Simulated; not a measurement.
# Pr2Ir4, a composed functional +U: a self-consistent calculation at fixed positions

Program: an electronic-structure code (development build), plane waves with its own PAW datasets. The cell is disordered. It was generated, and needn't be a real material.

## Input

Lengths are in Å, energies in eV and positions fractional. Keys for the starting density, mixing and convergence are left out.

```yaml
crystal:
  lattice:
    - [4.752577, 1.298372, 0.160032]
    - [0.038099, 4.8067, -0.523256]
    - [0.93124, 0.437281, 5.574298]
  atoms:
    - { symbol: Pr, position: [0.842637, 0.546945, 0.961621], spin: -2.0 }
    - { symbol: Pr, position: [0.485076, 0.142201, 0.833481], spin: -2.0 }
    - { symbol: Ir, position: [0.506137, 0.98883, 0.335395], spin: 1.0 }
    - { symbol: Ir, position: [0.317606, 0.686982, 0.651344], spin: 1.0 }
    - { symbol: Ir, position: [0.172083, 0.47495, 0.315853], spin: 1.0 }
    - { symbol: Ir, position: [0.019236, 0.004394, 0.164878], spin: 1.0 }
kpoints:
  mp_grid: { grid: [4, 4, 3], shift: [0.5, 0.5, 0.5] }
magnetization:
  spin_polarized: true
scf:
  occupations: { method: fermi_dirac, width: 0.0509 }
hamiltonian:
  pseudopotentials: { kind: paw }
  xc:
    exchange: { pbe: { weight: 1.0, kappa: 1.115, mu: 0.1706 } }
    correlation: { pbesol: 1.0 }
  hubbard:
    projectors: all-electron-ortho-atomic
    sites:
      - { species: Ir, l: d, u_eff: 2.88 }
      - { species: Pr, l: f, u_eff: 4.76 }
basis:
  ecutwfc: 420
```

## Result

- Free energy: -61299.1010 eV per cell, -10216.5168 eV per atom (its zero depends on the PAW datasets)
- Energy extrapolated to zero smearing: -61299.0773 eV per cell
- Valence electrons: 94
- k-points at the start of the run: 24
- Spin: collinear
- Total spin moment of the cell: about -3.2 μB

Electrons near each atom are the smooth valence density's integral over a sphere (radii in Å: Pr 1.40, Ir 1.40). The spheres may overlap, only waves up to 11 Å⁻¹ are summed, and the values aren't ionic charges. The spin moments are the program's own, from other spheres that don't overlap.

| Atom | Electrons | Spin moment, μB |
|---|---|---|
| Pr 1 | 10.65 | -2.00 |
| Pr 2 | 10.67 | -2.00 |
| Ir 3 | 16.19 | 0.20 |
| Ir 4 | 16.18 | 0.20 |
| Ir 5 | 16.11 | 0.29 |
| Ir 6 | 16.07 | 0.26 |

Long-wave Fourier components of the smooth valence density, as the integral over the cell of the density times exp(-iG·r), in electrons:

| h k l | d, Å | Re | Im |
|---|---|---|---|
| 0 0 1 | 5.519 | 0.26 | -15.5 |
| 0 1 0 | 4.642 | 5.44 | 6.64 |
| 1 0 0 | 4.628 | -3.23 | -18.8 |
| 1 0 1 | 4.023 | 11.2 | 0.68 |
| 1 1 0 | 3.858 | -6.23 | 7.79 |
| 0 1 -1 | 3.721 | 8.97 | 4.13 |
| 0 1 1 | 3.405 | -2.79 | -17.0 |
| 1 1 1 | 3.347 | 3.92 | 4.50 |
| 1 0 -1 | 3.207 | 13.6 | 25.7 |
| 1 1 -1 | 3.005 | -2.76 | -14.4 |
| 1 -1 0 | 2.899 | -14.1 | 6.80 |
| 1 -1 1 | 2.805 | 19.1 | -20.2 |
| 0 0 2 | 2.760 | -15.9 | 4.44 |
| 1 0 2 | 2.649 | -1.47 | 0.28 |

This state isn't known to be the ground state. An open f shell has many self-consistent states, and a run often ends in a higher one.
